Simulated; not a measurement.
# B2YCo3, a composed functional: a self-consistent calculation at fixed positions

Program: an electronic-structure code (development build), plane waves with its own PAW datasets. The cell is a known structure type with other elements put in, then strained and with its atoms displaced. It was generated, and needn't be a real material.

## Input

Lengths are in Å, energies in eV and positions fractional. Keys for the starting density, mixing and convergence are left out.

```yaml
crystal:
  lattice:
    - [2.596783, 4.498222, 0.073674]
    - [2.67215, -4.541783, -0.074963]
    - [0.020669, -0.049177, -3.004227]
  atoms:
    - { symbol: B, position: [0.332369, 0.682432, 0.000857] }
    - { symbol: B, position: [0.664059, 0.310815, 0.98375] }
    - { symbol: "Y", position: [0.996496, 0.032305, 0.962625] }
    - { symbol: Co, position: [0.529584, 0.999426, 0.527192] }
    - { symbol: Co, position: [0.010975, 0.477831, 0.478135] }
    - { symbol: Co, position: [0.495635, 0.497431, 0.454152] }
kpoints:
  mp_grid: { grid: [2, 2, 4], shift: [0, 0, 0] }
magnetization:
  spin_polarized: false
scf:
  occupations: { method: fermi_dirac, width: 0.0691 }
hamiltonian:
  pseudopotentials: { kind: paw }
  xc:
    exchange: pbe
    correlation: pbe
    exx: { coeff: 0.296, omega: 0.121 }
basis:
  ecutwfc: 420
```

## Result

The hybrid ran on the mesh above. Its free energy and density were then corrected to a 4×4×6 mesh, by adding the change that a PBE run showed between the two meshes.

- Free energy: -19534.8924 eV per cell, -3255.8154 eV per atom (its zero depends on the PAW datasets)
- Valence electrons: 68
- k-points at the start of the run: 12
- Spin: not polarised

Electrons near each atom are the smooth valence density's integral over a sphere (radii in Å: B 1.15, Y 1.40, Co 1.39). The spheres may overlap, only waves up to 11 Å⁻¹ are summed, and the values aren't ionic charges.

| Atom | Electrons |
|---|---|
| B 1 | 2.87 |
| B 2 | 2.84 |
| Y 3 | 8.97 |
| Co 4 | 17.32 |
| Co 5 | 17.16 |
| Co 6 | 17.03 |

Long-wave Fourier components of the smooth valence density, as its integral over the cell times exp(-iG·r), in electrons:

| h k l | d, Å | Re | Im |
|---|---|---|---|
| 0 1 0 | 4.584 | -8.82 | -3.85 |
| 1 0 0 | 4.519 | -9.16 | 1.47 |
| 1 -1 0 | 4.518 | -9.33 | 7.77 |
| 0 0 1 | 3.003 | -29.4 | -1.83 |
| 1 1 0 | 2.634 | -5.27 | 1.11 |
| 1 -2 0 | 2.633 | -6.34 | 0.12 |
| 2 -1 0 | 2.596 | -5.82 | -0.47 |
| 1 -1 -1 | 2.539 | 14.2 | -0.93 |
| 0 1 1 | 2.538 | 14.2 | 8.67 |
| 1 0 -1 | 2.514 | 14.4 | -1.61 |
| 1 0 1 | 2.489 | 13.0 | -0.26 |
| 0 1 -1 | 2.486 | 14.0 | -6.73 |
| 1 -1 1 | 2.464 | 13.6 | -6.41 |
| 0 2 0 | 2.292 | 33.8 | 1.85 |

This state isn't known to be the ground state.
